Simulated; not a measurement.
# Cd4Nd4, PBE: a self-consistent calculation at fixed positions

Program: an electronic-structure code (development build), plane waves with its own PAW datasets. The cell is disordered. It was generated, and needn't be a real material.

## Input

Lengths are in Å, energies in eV and positions fractional. Keys for the starting density, mixing and convergence are left out.

```yaml
crystal:
  lattice:
    - [6.120809, 0.21053, -0.520112]
    - [-0.214628, 6.476281, 0.952871]
    - [-0.014197, 0.555967, 6.02738]
  atoms:
    - { symbol: Cd, position: [0.452481, 0.454854, 0.007799] }
    - { symbol: Cd, position: [0.32028, 0.879243, 0.620528] }
    - { symbol: Cd, position: [0.976664, 0.60309, 0.713636] }
    - { symbol: Cd, position: [0.669043, 0.779078, 0.362219] }
    - { symbol: Nd, position: [0.800152, 0.045862, 0.711991] }
    - { symbol: Nd, position: [0.199492, 0.817659, 0.12511] }
    - { symbol: Nd, position: [0.346456, 0.365713, 0.529499] }
    - { symbol: Nd, position: [0.918784, 0.272523, 0.164198] }
kpoints:
  mp_grid: { grid: [3, 3, 3], shift: [0.0, 0.5, 0.5] }
magnetization:
  spin_polarized: false
scf:
  occupations: { method: fermi_dirac }
  lower_state_search: "off"
hamiltonian:
  pseudopotentials: { kind: paw }
  xc: pbe
basis:
  ecutwfc: 420
```

## Result

- Free energy: -62334.9639 eV per cell, -7791.8705 eV per atom (its zero depends on the PAW datasets)
- Energy extrapolated to zero smearing: -62333.7324 eV per cell
- Valence electrons: 136
- k-points at the start of the run: 14
- Spin: not polarised

Electrons near each atom are the smooth valence density's integral over a sphere (radii in Å: Cd 1.40, Nd 1.40). The spheres may overlap, only waves up to 11 Å⁻¹ are summed, and the values aren't ionic charges.

| Atom | Electrons |
|---|---|
| Cd 1 | 18.78 |
| Cd 2 | 18.88 |
| Cd 3 | 18.86 |
| Cd 4 | 18.80 |
| Nd 5 | 11.58 |
| Nd 6 | 11.57 |
| Nd 7 | 11.57 |
| Nd 8 | 11.56 |

Long-wave Fourier components of the smooth valence density, as its integral over the cell times exp(-iG·r), in electrons:

| h k l | d, Å | Re | Im |
|---|---|---|---|
| 0 1 0 | 6.365 | -8.90 | 23.4 |
| 1 0 0 | 6.125 | -5.38 | -6.99 |
| 0 0 1 | 5.862 | -10.7 | 10.6 |
| 0 1 1 | 4.929 | -21.1 | -16.7 |
| 1 1 0 | 4.433 | 4.84 | 3.23 |
| 1 0 -1 | 4.423 | -6.98 | -12.9 |
| 1 -1 0 | 4.394 | -0.77 | 4.76 |
| 1 0 1 | 4.069 | 10.3 | 8.21 |
| 1 -1 -1 | 3.964 | -10.5 | 16.6 |
| 0 1 -1 | 3.880 | -13.4 | -15.9 |
| 1 1 1 | 3.727 | 14.1 | 2.85 |
| 1 1 -1 | 3.371 | 42.1 | 9.95 |
| 1 -1 1 | 3.192 | 20.6 | -21.3 |
| 0 2 0 | 3.182 | -2.92 | 23.3 |

This state isn't known to be the ground state.
